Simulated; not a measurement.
# As2C6N6Y, r2SCAN: a self-consistent calculation at fixed positions

Program: an electronic-structure code (development build), plane waves with its own PAW datasets. The cell is a crystal's, with a point defect. It was generated, and needn't be a real material.

## Input

Lengths are in Å, energies in eV and positions fractional. Keys for the starting density, mixing and convergence are left out.

```yaml
crystal:
  lattice:
    - [4.837034, 3.543401, 0.134541]
    - [4.925104, -3.6607, -0.129066]
    - [1.835221, -0.356404, -9.191056]
  atoms:
    - { symbol: As, position: [0.279641, 0.30211, 0.739967] }
    - { symbol: As, position: [0.725922, 0.703596, 0.257675] }
    - { symbol: C, position: [0.435747, 0.018301, 0.636486] }
    - { symbol: C, position: [0.983671, 0.570591, 0.363341] }
    - { symbol: "N", position: [0.374571, 0.988247, 0.054155] }
    - { symbol: "N", position: [0.02011, 0.603099, 0.946743] }
    - { symbol: C, position: [0.979528, 0.232104, 0.737905] }
    - { symbol: C, position: [0.758859, 0.009025, 0.254762] }
    - { symbol: "N", position: [0.788366, 0.235776, 0.750594] }
    - { symbol: "N", position: [0.763269, 0.226393, 0.248531] }
    - { symbol: "N", position: [0.502334, 0.858064, 0.54217] }
    - { symbol: "N", position: [0.157388, 0.473471, 0.454516] }
    - { symbol: C, position: [0.345614, 0.079209, 0.923634] }
    - { symbol: C, position: [0.92757, 0.669699, 0.065034] }
    - { symbol: "Y", position: [0.922748, 0.802257, 0.642649] }
kpoints:
  mp_grid: { grid: [3, 3, 2], shift: [0.5, 0.5, 0.5] }
magnetization:
  spin_polarized: false
scf:
  occupations: { method: fermi_dirac }
  lower_state_search: "off"
hamiltonian:
  pseudopotentials: { kind: paw }
  xc: r2scan
basis:
  ecutwfc: 500
```

## Result

- Free energy: -17392.4969 eV per cell, -1159.4998 eV per atom (its zero depends on the PAW datasets)
- Energy extrapolated to zero smearing: -17392.4236 eV per cell
- Valence electrons: 95
- k-points at the start of the run: 9
- Spin: not polarised

Electrons near each atom are the smooth valence density's integral over a sphere (radii in Å: As 1.40, C 1.06, N 1.02, Y 1.40). The spheres may overlap, only waves up to 11 Å⁻¹ are summed, and the values aren't ionic charges.

| Atom | Electrons |
|---|---|
| As 1 | 14.23 |
| As 2 | 14.45 |
| C 3 | 3.88 |
| C 4 | 4.18 |
| N 5 | 5.01 |
| N 6 | 5.02 |
| C 7 | 4.79 |
| C 8 | 4.08 |
| N 9 | 5.35 |
| N 10 | 4.84 |
| N 11 | 4.80 |
| N 12 | 4.87 |
| C 13 | 4.33 |
| C 14 | 4.17 |
| Y 15 | 8.59 |

Long-wave Fourier components of the smooth valence density, as its integral over the cell times exp(-iG·r), in electrons:

| h k l | d, Å | Re | Im |
|---|---|---|---|
| 0 0 1 | 9.174 | -6.30 | 7.58 |
| 0 1 0 | 5.775 | 0.42 | 3.69 |
| 1 0 0 | 5.722 | 8.28 | 6.76 |
| 0 1 1 | 5.327 | 24.8 | 0.80 |
| 1 0 1 | 4.987 | 25.6 | -0.05 |
| 1 1 0 | 4.787 | -36.4 | 8.08 |
| 1 0 -1 | 4.733 | -25.3 | -5.01 |
| 1 1 1 | 4.629 | -6.45 | -4.89 |
| 0 0 2 | 4.587 | -23.6 | -7.53 |
| 0 1 -1 | 4.540 | -19.7 | -7.40 |
| 0 1 2 | 3.945 | 7.35 | 2.45 |
| 1 1 -1 | 3.941 | 8.37 | -3.48 |
| 1 1 2 | 3.689 | 1.34 | -1.32 |
| 1 0 2 | 3.685 | 0.59 | -13.2 |

This state isn't known to be the ground state.
